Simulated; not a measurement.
# Ni2Mn4O8, PBE +U: a self-consistent calculation at fixed positions

Program: an electronic-structure code (development build), plane waves with its own PAW datasets. The cell is a known structure type with other elements put in, at an estimated volume. It was generated, and needn't be a real material.

## Input

Lengths are in Å, energies in eV and positions fractional. Keys for the starting density, mixing and convergence are left out.

```yaml
crystal:
  lattice:
    - [0.0, 3.99858361, 3.99858361]
    - [3.99858361, 0.0, 3.99858361]
    - [3.99858361, 3.99858361, 0.0]
  atoms:
    - { symbol: Ni, position: [0.125, 0.125, 0.125], spin: 2.0 }
    - { symbol: Ni, position: [0.875, 0.875, 0.875], spin: 2.0 }
    - { symbol: Mn, position: [0.5, 0.5, 0.5], spin: 4.5 }
    - { symbol: Mn, position: [0.0, 0.5, 0.5], spin: -4.5 }
    - { symbol: Mn, position: [0.5, 0.5, 0.0], spin: -4.5 }
    - { symbol: Mn, position: [0.5, 0.0, 0.5], spin: -4.5 }
    - { symbol: O, position: [0.2642, 0.2642, 0.2642] }
    - { symbol: O, position: [0.2926, 0.7358, 0.7358] }
    - { symbol: O, position: [0.2642, 0.2642, 0.7074] }
    - { symbol: O, position: [0.7358, 0.2926, 0.7358] }
    - { symbol: O, position: [0.7074, 0.2642, 0.2642] }
    - { symbol: O, position: [0.7358, 0.7358, 0.7358] }
    - { symbol: O, position: [0.2642, 0.7074, 0.2642] }
    - { symbol: O, position: [0.7358, 0.7358, 0.2926] }
kpoints:
  mp_grid: { grid: [4, 4, 4], shift: [0.0, 0.0, 0.0] }
magnetization:
  spin_polarized: true
scf:
  occupations: { method: cold, width: 0.2112 }
hamiltonian:
  pseudopotentials: { kind: paw }
  xc: pbe
  hubbard:
    projectors: all-electron-ortho-atomic
    sites: [{ species: Ni, l: d, u: 5.45, j: 0.45 }]
basis:
  ecutwfc: 420
```

## Result

- Free energy: -31809.6803 eV per cell, -2272.1200 eV per atom (its zero depends on the PAW datasets)
- Energy extrapolated to zero smearing: -31809.6857 eV per cell
- Valence electrons: 144
- k-points at the start of the run: 36 (the crystal's symmetry wasn't imposed)
- Spin: collinear
- Total spin moment of the cell: about -8.1 μB

Electrons near each atom are the smooth valence density's integral over a sphere (radii in Å: Ni 1.38, Mn 1.40, O 0.95). The spheres may overlap, only waves up to 11 Å⁻¹ are summed, and the values aren't ionic charges. The spin moments are the program's own, from other spheres that don't overlap.

| Atom | Electrons | Spin moment, μB |
|---|---|---|
| Ni 1 | 18.09 | 0.84 |
| Ni 2 | 18.09 | 0.84 |
| Mn 3 | 16.13 | -2.04 |
| Mn 4 | 16.13 | -2.04 |
| Mn 5 | 16.13 | -2.06 |
| Mn 6 | 16.13 | -2.06 |
| O 7 | 5.82 | -0.04 |
| O 8 | 5.82 | -0.04 |
| O 9 | 5.82 | -0.04 |
| O 10 | 5.82 | -0.04 |
| O 11 | 5.83 | -0.03 |
| O 12 | 5.83 | -0.03 |
| O 13 | 5.82 | -0.04 |
| O 14 | 5.82 | -0.04 |

Long-wave Fourier components of the smooth valence density, as its integral over the cell times exp(-iG·r), in electrons:

| h k l | d, Å | Re | Im |
|---|---|---|---|
| 0 0 1 | 4.617 | -8.31 | 0.00 |
| 0 1 0 | 4.617 | -8.31 | 0.00 |
| 1 0 0 | 4.617 | -8.26 | 0.00 |
| 1 1 1 | 4.617 | 8.26 | 0.00 |
| 0 1 1 | 3.999 | -0.06 | 0.00 |
| 0 1 -1 | 2.827 | 27.4 | 0.00 |
| 1 0 -1 | 2.827 | 27.5 | 0.03 |
| 1 1 2 | 2.827 | -27.5 | -0.03 |
| 1 2 1 | 2.827 | -27.5 | -0.03 |
| 1 -1 0 | 2.827 | 27.5 | 0.03 |
| 2 1 1 | 2.827 | -27.6 | -0.06 |
| 0 1 2 | 2.411 | -33.5 | 0.00 |
| 0 2 1 | 2.411 | -33.5 | 0.00 |
| 1 0 2 | 2.411 | -33.4 | -0.01 |

This state isn't known to be the ground state.
